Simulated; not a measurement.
# SbO2Bi2, PBE: a self-consistent calculation at fixed positions

Program: an electronic-structure code (development build), plane waves with its own PAW datasets. The cell is a known structure type with other elements put in, then strained and with its atoms displaced. It was generated, and needn't be a real material.

## Input

Lengths are in Å, energies in eV and positions fractional. Keys for the starting density, mixing and convergence are left out.

```yaml
crystal:
  lattice:
    - [0.003957, 4.043867, 0.003261]
    - [4.035836, 0.003957, 0.009257]
    - [2.004096, 2.018346, -6.891174]
  atoms:
    - { symbol: Sb, position: [0.00238, 0.998859, 0.996844] }
    - { symbol: O, position: [0.263599, 0.741734, 0.491586] }
    - { symbol: O, position: [0.751948, 0.235072, 0.509812] }
    - { symbol: Bi, position: [0.347842, 0.335516, 0.298646] }
    - { symbol: Bi, position: [0.664759, 0.667467, 0.67395] }
kpoints:
  mp_grid: { grid: [5, 5, 3], shift: [0.0, 0.0, 0.0] }
magnetization:
  spin_polarized: false
scf:
  occupations: { method: fermi_dirac, width: 0.0139 }
  lower_state_search: "off"
hamiltonian:
  pseudopotentials: { kind: paw }
  xc: pbe
basis:
  ecutwfc: 420
```

## Result

- Free energy: -32410.6375 eV per cell, -6482.1275 eV per atom (its zero depends on the PAW datasets)
- Energy extrapolated to zero smearing: -32410.6358 eV per cell
- Valence electrons: 57
- k-points at the start of the run: 38
- Spin: not polarised

Electrons near each atom are the smooth valence density's integral over a sphere (radii in Å: Sb 1.40, O 0.95, Bi 1.40). The spheres may overlap, only waves up to 11 Å⁻¹ are summed, and the values aren't ionic charges.

| Atom | Electrons |
|---|---|
| Sb 1 | 12.95 |
| O 2 | 5.57 |
| O 3 | 5.58 |
| Bi 4 | 12.53 |
| Bi 5 | 12.60 |

Long-wave Fourier components of the smooth valence density, as its integral over the cell times exp(-iG·r), in electrons:

| h k l | d, Å | Re | Im |
|---|---|---|---|
| 0 0 1 | 6.897 | -7.88 | -0.53 |
| 1 0 0 | 3.882 | -0.35 | 0.28 |
| 1 0 1 | 3.879 | -0.66 | -0.45 |
| 0 1 0 | 3.878 | 0.99 | 0.17 |
| 0 1 1 | 3.869 | -0.81 | -0.59 |
| 0 0 2 | 3.449 | 6.92 | -1.88 |
| 0 1 -1 | 3.040 | 23.8 | -1.62 |
| 1 0 -1 | 3.039 | 25.2 | -2.29 |
| 1 0 2 | 3.034 | 24.9 | 2.19 |
| 0 1 2 | 3.026 | 23.1 | 2.81 |
| 1 1 1 | 2.859 | 14.6 | 0.48 |
| 1 -1 0 | 2.854 | 14.7 | 0.41 |
| 1 1 0 | 2.646 | 9.97 | 0.41 |
| 1 -1 1 | 2.639 | 10.3 | -1.34 |

This state isn't known to be the ground state.
